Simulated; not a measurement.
# Cu4Si2O8, PBE +U: a self-consistent calculation at fixed positions

Program: an electronic-structure code (development build), plane waves with its own PAW datasets. The cell is a known structure type with other elements put in, at an estimated volume. It was generated, and needn't be a real material.

## Input

Lengths are in Å, energies in eV and positions fractional. Keys for the starting density, mixing and convergence are left out.

```yaml
crystal:
  lattice:
    - [0.0, 4.16206026, 4.16206026]
    - [4.16206026, 0.0, 4.16206026]
    - [4.16206026, 4.16206026, 0.0]
  atoms:
    - { symbol: Cu, position: [0.625, 0.625, 0.625], spin: 1.0 }
    - { symbol: Cu, position: [0.125, 0.625, 0.625], spin: 1.0 }
    - { symbol: Cu, position: [0.625, 0.625, 0.125], spin: 1.0 }
    - { symbol: Cu, position: [0.625, 0.125, 0.625], spin: 1.0 }
    - { symbol: Si, position: [0.0, 0.0, 0.0], spin: 0.0 }
    - { symbol: Si, position: [0.25, 0.25, 0.25], spin: 0.0 }
    - { symbol: O, position: [0.3675, 0.3675, 0.3675], spin: 0.0 }
    - { symbol: O, position: [0.3525, 0.8825, 0.8825], spin: 0.0 }
    - { symbol: O, position: [0.3675, 0.3675, 0.8975], spin: 0.0 }
    - { symbol: O, position: [0.8825, 0.3525, 0.8825], spin: 0.0 }
    - { symbol: O, position: [0.8975, 0.3675, 0.3675], spin: 0.0 }
    - { symbol: O, position: [0.8825, 0.8825, 0.8825], spin: 0.0 }
    - { symbol: O, position: [0.3675, 0.8975, 0.3675], spin: 0.0 }
    - { symbol: O, position: [0.8825, 0.8825, 0.3525], spin: 0.0 }
kpoints:
  mp_grid: { grid: [4, 4, 4], shift: [0.0, 0.0, 0.0] }
magnetization:
  spin_polarized: true
scf:
  occupations: { method: fermi_dirac }
hamiltonian:
  pseudopotentials: { kind: paw }
  xc: pbe
  hubbard:
    projectors: all-electron-ortho-atomic
    sites: [{ species: Cu, l: d, u_eff: 5.24 }]
basis:
  ecutwfc: 420
```

## Result

- Free energy: -32306.3234 eV per cell, -2307.5945 eV per atom (its zero depends on the PAW datasets)
- Energy extrapolated to zero smearing: -32306.3101 eV per cell
- Valence electrons: 132
- k-points at the start of the run: 36 (the crystal's symmetry wasn't imposed)
- Spin: collinear
- Total spin moment of the cell: about 4.0 μB

Electrons near each atom are the smooth valence density's integral over a sphere (radii in Å: Cu 1.40, Si 1.40, O 0.95). The spheres may overlap, only waves up to 11 Å⁻¹ are summed, and the values aren't ionic charges. The spin moments are the program's own, from other spheres that don't overlap.

| Atom | Electrons | Spin moment, μB |
|---|---|---|
| Cu 1 | 18.47 | 0.68 |
| Cu 2 | 18.47 | 0.68 |
| Cu 3 | 18.47 | 0.68 |
| Cu 4 | 18.47 | 0.68 |
| Si 5 | 6.02 | 0.00 |
| Si 6 | 6.02 | 0.00 |
| O 7 | 5.75 | 0.13 |
| O 8 | 5.75 | 0.13 |
| O 9 | 5.75 | 0.13 |
| O 10 | 5.75 | 0.13 |
| O 11 | 5.75 | 0.13 |
| O 12 | 5.75 | 0.13 |
| O 13 | 5.75 | 0.13 |
| O 14 | 5.75 | 0.13 |

Long-wave Fourier components of the smooth valence density, as its integral over the cell times exp(-iG·r), in electrons:

| h k l | d, Å | Re | Im |
|---|---|---|---|
| 0 0 1 | 4.806 | -19.3 | 19.3 |
| 0 1 0 | 4.806 | -19.3 | 19.3 |
| 1 0 0 | 4.806 | -19.3 | 19.3 |
| 1 1 1 | 4.806 | -19.3 | -19.3 |
| 0 1 -1 | 2.943 | 1.89 | 0.00 |
| 1 0 -1 | 2.943 | 1.89 | 0.00 |
| 1 1 2 | 2.943 | 1.89 | 0.00 |
| 1 -1 0 | 2.943 | 1.89 | 0.00 |
| 1 2 1 | 2.943 | 1.89 | 0.00 |
| 2 1 1 | 2.943 | 1.89 | 0.00 |
| 0 1 2 | 2.510 | 19.7 | 19.7 |
| 0 2 1 | 2.510 | 19.7 | 19.7 |
| 1 0 2 | 2.510 | 19.7 | 19.7 |
| 1 1 -1 | 2.510 | 19.8 | -19.8 |

This state isn't known to be the ground state.
